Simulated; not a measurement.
# PdCl3Br, r2SCAN: a self-consistent calculation at fixed positions

Program: an electronic-structure code (development build), plane waves with its own PAW datasets. The system is an isolated atom, molecule or cluster in a periodic box.

## Input

Lengths are in Å, energies in eV and positions fractional. Keys for the starting density, mixing and convergence are left out.

```yaml
crystal:
  lattice:
    - [10.95834, 0.0, 0.0]
    - [0.0, 10.95834, 0.0]
    - [0.0, 0.0, 10.95834]
  atoms:
    - { symbol: Pd, position: [0.5, 0.5, 0.5] }
    - { symbol: Cl, position: [0.620474109, 0.620474109, 0.620474109] }
    - { symbol: Cl, position: [0.620474109, 0.379525891, 0.379525891] }
    - { symbol: Cl, position: [0.379525891, 0.620474109, 0.379525891] }
    - { symbol: Br, position: [0.366961512, 0.366961512, 0.633038488] }
kpoints:
  mp_grid: { grid: [1, 1, 1], shift: [0.0, 0.0, 0.0] }
magnetization:
  spin_polarized: false
scf:
  occupations: { method: methfessel_paxton, width: 0.0937 }
  lower_state_search: "off"
hamiltonian:
  pseudopotentials: { kind: paw }
  xc: r2scan
basis:
  ecutwfc: 500
```

## Result

- Free energy: -13028.3640 eV per cell, -2605.6728 eV per atom (its zero depends on the PAW datasets)
- Energy extrapolated to zero smearing: -13028.3478 eV per cell
- Valence electrons: 46
- k-points at the start of the run: 1
- Spin: not polarised

Electrons near each atom are the smooth valence density's integral over a sphere (radii in Å: Pd 1.40, Cl 1.28, Br 1.40). The spheres may overlap, only waves up to 11 Å⁻¹ are summed, and the values aren't ionic charges.

| Atom | Electrons |
|---|---|
| Pd 1 | 17.15 |
| Cl 2 | 6.10 |
| Cl 3 | 6.10 |
| Cl 4 | 6.10 |
| Br 5 | 5.91 |

Long-wave Fourier components of the smooth valence density, as its integral over the cell times exp(-iG·r), in electrons:

| h k l | d, Å | Re | Im |
|---|---|---|---|
| 0 0 1 | 10.958 | -36.1 | 0.27 |
| 0 1 0 | 10.958 | -36.1 | -0.27 |
| 1 0 0 | 10.958 | -36.1 | -0.27 |
| 0 1 1 | 7.749 | 29.7 | 0.00 |
| 0 1 -1 | 7.749 | 28.9 | -0.22 |
| 1 0 1 | 7.749 | 29.7 | 0.00 |
| 1 0 -1 | 7.749 | 28.9 | -0.22 |
| 1 1 0 | 7.749 | 28.9 | -0.22 |
| 1 -1 0 | 7.749 | 29.7 | 0.00 |
| 1 1 1 | 6.327 | -24.6 | -7.78 |
| 1 1 -1 | 6.327 | -24.3 | 8.84 |
| 1 -1 1 | 6.327 | -24.6 | 7.78 |
| 1 -1 -1 | 6.327 | -24.6 | -7.78 |
| 0 0 2 | 5.479 | 15.9 | 0.35 |

This state isn't known to be the ground state.
